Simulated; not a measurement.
# Pb2H2Ba7Tl, a composed functional: a self-consistent calculation at fixed positions

Program: an electronic-structure code (development build), plane waves with its own PAW datasets. The cell is a crystal's, with a point defect. It was generated, and needn't be a real material.

## Input

Lengths are in Å, energies in eV and positions fractional. Keys for the starting density, mixing and convergence are left out.

```yaml
crystal:
  lattice:
    - [0.044038, 7.106647, -0.003914]
    - [7.229316, 0.044038, 0.017267]
    - [3.6177, 3.579644, -8.070192]
  atoms:
    - { symbol: Pb, position: [0.877971, 0.596267, 0.75979] }
    - { symbol: Pb, position: [0.125125, 0.371399, 0.262458] }
    - { symbol: H, position: [0.385819, 0.100451, 0.755096] }
    - { symbol: H, position: [0.577567, 0.846891, 0.255068] }
    - { symbol: Ba, position: [0.172333, 0.304961, 0.891072] }
    - { symbol: Tl, position: [0.802413, 0.958423, 0.39439] }
    - { symbol: Ba, position: [0.4375, 0.816409, 0.910933] }
    - { symbol: Ba, position: [0.311104, 0.630392, 0.446817] }
    - { symbol: Ba, position: [0.860992, 0.707646, 0.058952] }
    - { symbol: Ba, position: [0.195865, 0.04788, 0.587914] }
    - { symbol: Ba, position: [0.505795, 0.202206, 0.09033] }
    - { symbol: Ba, position: [0.72916, 0.316722, 0.597986] }
kpoints:
  mp_grid: { grid: [3, 3, 3], shift: [0.0, 0.5, 0.0] }
magnetization:
  spin_polarized: false
scf:
  occupations: { method: gaussian, width: 0.024 }
  lower_state_search: "off"
hamiltonian:
  pseudopotentials: { kind: paw }
  xc:
    exchange: { pbe: { weight: 1.0, kappa: 0.778, mu: 0.2146 } }
    correlation: pbe
basis:
  ecutwfc: 420
```

## Result

- Free energy: -76870.3437 eV per cell, -6405.8620 eV per atom (its zero depends on the PAW datasets)
- Energy extrapolated to zero smearing: -76870.3413 eV per cell
- Valence electrons: 113
- k-points at the start of the run: 14
- Spin: not polarised

Electrons near each atom are the smooth valence density's integral over a sphere (radii in Å: Pb 1.40, H 0.66, Ba 1.40, Tl 1.40). The spheres may overlap, only waves up to 11 Å⁻¹ are summed, and the values aren't ionic charges.

| Atom | Electrons |
|---|---|
| Pb 1 | 12.23 |
| Pb 2 | 12.22 |
| H 3 | 0.70 |
| H 4 | 0.66 |
| Ba 5 | 7.45 |
| Tl 6 | 11.21 |
| Ba 7 | 7.46 |
| Ba 8 | 7.46 |
| Ba 9 | 7.41 |
| Ba 10 | 7.43 |
| Ba 11 | 7.45 |
| Ba 12 | 7.44 |

Long-wave Fourier components of the smooth valence density, as its integral over the cell times exp(-iG·r), in electrons:

| h k l | d, Å | Re | Im |
|---|---|---|---|
| 0 0 1 | 8.077 | -2.94 | 1.45 |
| 0 1 0 | 6.610 | -6.52 | -2.55 |
| 0 1 1 | 6.587 | -12.5 | -2.58 |
| 1 0 1 | 6.507 | -11.0 | -1.95 |
| 1 0 0 | 6.502 | 12.0 | 0.06 |
| 1 1 1 | 5.099 | -2.26 | -1.41 |
| 1 -1 0 | 5.037 | 0.23 | 3.86 |
| 0 1 -1 | 4.328 | -0.30 | 5.79 |
| 1 1 0 | 4.317 | -22.8 | 3.27 |
| 0 1 2 | 4.309 | 3.61 | 6.93 |
| 1 1 2 | 4.307 | 18.1 | -0.53 |
| 1 0 2 | 4.294 | -9.42 | 2.37 |
| 1 0 -1 | 4.289 | -1.27 | -2.92 |
| 1 -1 1 | 4.282 | 23.2 | -14.1 |

This state isn't known to be the ground state.
